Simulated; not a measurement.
# MgSi2, PBEsol: a self-consistent calculation at fixed positions

Program: an electronic-structure code (development build), plane waves with its own PAW datasets. The cell is a known structure type with other elements put in, then strained and with its atoms displaced. It was generated, and needn't be a real material.

## Input

Lengths are in Å, energies in eV and positions fractional. Keys for the starting density, mixing and convergence are left out.

```yaml
crystal:
  lattice:
    - [1.801331, 3.096296, -0.101435]
    - [-1.906164, 3.156822, -0.008594]
    - [-0.105863, -0.072435, 4.03925]
  atoms:
    - { symbol: Mg, position: [0.952996, 0.025935, 0.019804] }
    - { symbol: Si, position: [0.33401, 0.306655, 0.493838] }
    - { symbol: Si, position: [0.662648, 0.713816, 0.508092] }
kpoints:
  mp_grid: { grid: [6, 6, 5], shift: [0.5, 0.0, 0.5] }
magnetization:
  spin_polarized: false
scf:
  occupations: { method: gaussian, width: 0.0378 }
  lower_state_search: "off"
hamiltonian:
  pseudopotentials: { kind: paw }
  xc: pbesol
basis:
  ecutwfc: 420
```

## Result

- Free energy: -3152.8786 eV per cell, -1050.9595 eV per atom (its zero depends on the PAW datasets)
- Energy extrapolated to zero smearing: -3152.8782 eV per cell
- Valence electrons: 18
- k-points at the start of the run: 90
- Spin: not polarised

Electrons near each atom are the smooth valence density's integral over a sphere (radii in Å: Mg 1.40, Si 1.40). The spheres may overlap, only waves up to 11 Å⁻¹ are summed, and the values aren't ionic charges.

| Atom | Electrons |
|---|---|
| Mg 1 | 9.03 |
| Si 2 | 4.17 |
| Si 3 | 4.16 |

Long-wave Fourier components of the smooth valence density, as its integral over the cell times exp(-iG·r), in electrons:

| h k l | d, Å | Re | Im |
|---|---|---|---|
| 0 0 1 | 4.033 | 3.86 | -0.97 |
| 0 1 0 | 3.234 | 6.48 | -1.15 |
| 1 0 0 | 3.138 | 5.58 | 2.11 |
| 1 1 0 | 3.124 | 5.38 | 1.06 |
| 0 1 1 | 2.556 | 6.52 | -1.88 |
| 1 0 -1 | 2.555 | 6.70 | 2.69 |
| 1 1 -1 | 2.515 | 7.08 | 1.62 |
| 0 1 -1 | 2.491 | 6.76 | -0.26 |
| 1 1 1 | 2.427 | 7.09 | 0.01 |
| 1 0 1 | 2.405 | 6.69 | 1.08 |
| 0 0 2 | 2.017 | 5.76 | -1.42 |
| 1 -1 0 | 1.851 | 4.62 | 2.40 |
| 1 2 0 | 1.842 | 5.19 | -0.13 |
| 2 1 0 | 1.789 | 4.52 | 2.22 |

This state isn't known to be the ground state.
